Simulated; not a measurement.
# Ga4As4, PBE: a self-consistent calculation at fixed positions

Program: an electronic-structure code (development build), plane waves with its own PAW datasets. The cell is strained, with displaced atoms. It was generated, and needn't be a real material.

## Input

Lengths are in Å, energies in eV and positions fractional. Keys for the starting density, mixing and convergence are left out.

```yaml
crystal:
  lattice:
    - [-2.8458, 5.655591, 2.838411]
    - [2.842046, -2.817976, 5.653428]
    - [2.844107, 2.825567, 0.002765]
  atoms:
    - { symbol: Ga, position: [0.02387, 0.009384, 0.984609] }
    - { symbol: Ga, position: [0.018227, 0.495384, 0.464098] }
    - { symbol: Ga, position: [0.498063, 0.758487, 0.747542] }
    - { symbol: Ga, position: [0.49438, 0.261886, 0.244273] }
    - { symbol: As, position: [0.122141, 0.192936, 0.445298] }
    - { symbol: As, position: [0.130995, 0.695506, 0.928266] }
    - { symbol: As, position: [0.628699, 0.916826, 0.168752] }
    - { symbol: As, position: [0.635822, 0.442854, 0.668522] }
kpoints:
  mp_grid: { grid: [3, 3, 5], shift: [0.0, 0.0, 0.5] }
magnetization:
  spin_polarized: false
scf:
  occupations: { method: gaussian, width: 0.0833 }
  lower_state_search: "off"
hamiltonian:
  pseudopotentials: { kind: paw }
  xc: pbe
basis:
  ecutwfc: 420
```

## Result

- Free energy: -34558.8620 eV per cell, -4319.8577 eV per atom (its zero depends on the PAW datasets)
- Energy extrapolated to zero smearing: -34558.8620 eV per cell
- Valence electrons: 112
- k-points at the start of the run: 23
- Spin: not polarised

Electrons near each atom are the smooth valence density's integral over a sphere (radii in Å: Ga 1.40, As 1.40). The spheres may overlap, only waves up to 11 Å⁻¹ are summed, and the values aren't ionic charges.

| Atom | Electrons |
|---|---|
| Ga 1 | 12.15 |
| Ga 2 | 12.17 |
| Ga 3 | 12.22 |
| Ga 4 | 12.04 |
| As 5 | 14.31 |
| As 6 | 14.24 |
| As 7 | 14.19 |
| As 8 | 14.20 |

Long-wave Fourier components of the smooth valence density, as its integral over the cell times exp(-iG·r), in electrons:

| h k l | d, Å | Re | Im |
|---|---|---|---|
| 0 1 0 | 6.820 | -1.02 | 1.10 |
| 1 0 0 | 6.551 | 0.42 | -2.93 |
| 1 -1 0 | 5.200 | 1.79 | 1.54 |
| 1 1 0 | 4.360 | -0.38 | -3.98 |
| 0 0 1 | 3.838 | -0.08 | -0.16 |
| 1 0 1 | 3.829 | -0.64 | -0.97 |
| 0 1 1 | 3.427 | 2.60 | 6.88 |
| 0 2 0 | 3.410 | -2.94 | 4.38 |
| 1 -1 1 | 3.408 | 0.26 | -1.54 |
| 2 0 0 | 3.276 | 34.9 | -46.6 |
| 1 1 1 | 3.273 | 36.2 | 42.4 |
| 0 1 -1 | 3.269 | 40.0 | 37.5 |
| 1 -2 0 | 3.268 | 38.9 | 43.0 |
| 2 -1 0 | 3.177 | -0.88 | 1.40 |

This state isn't known to be the ground state.
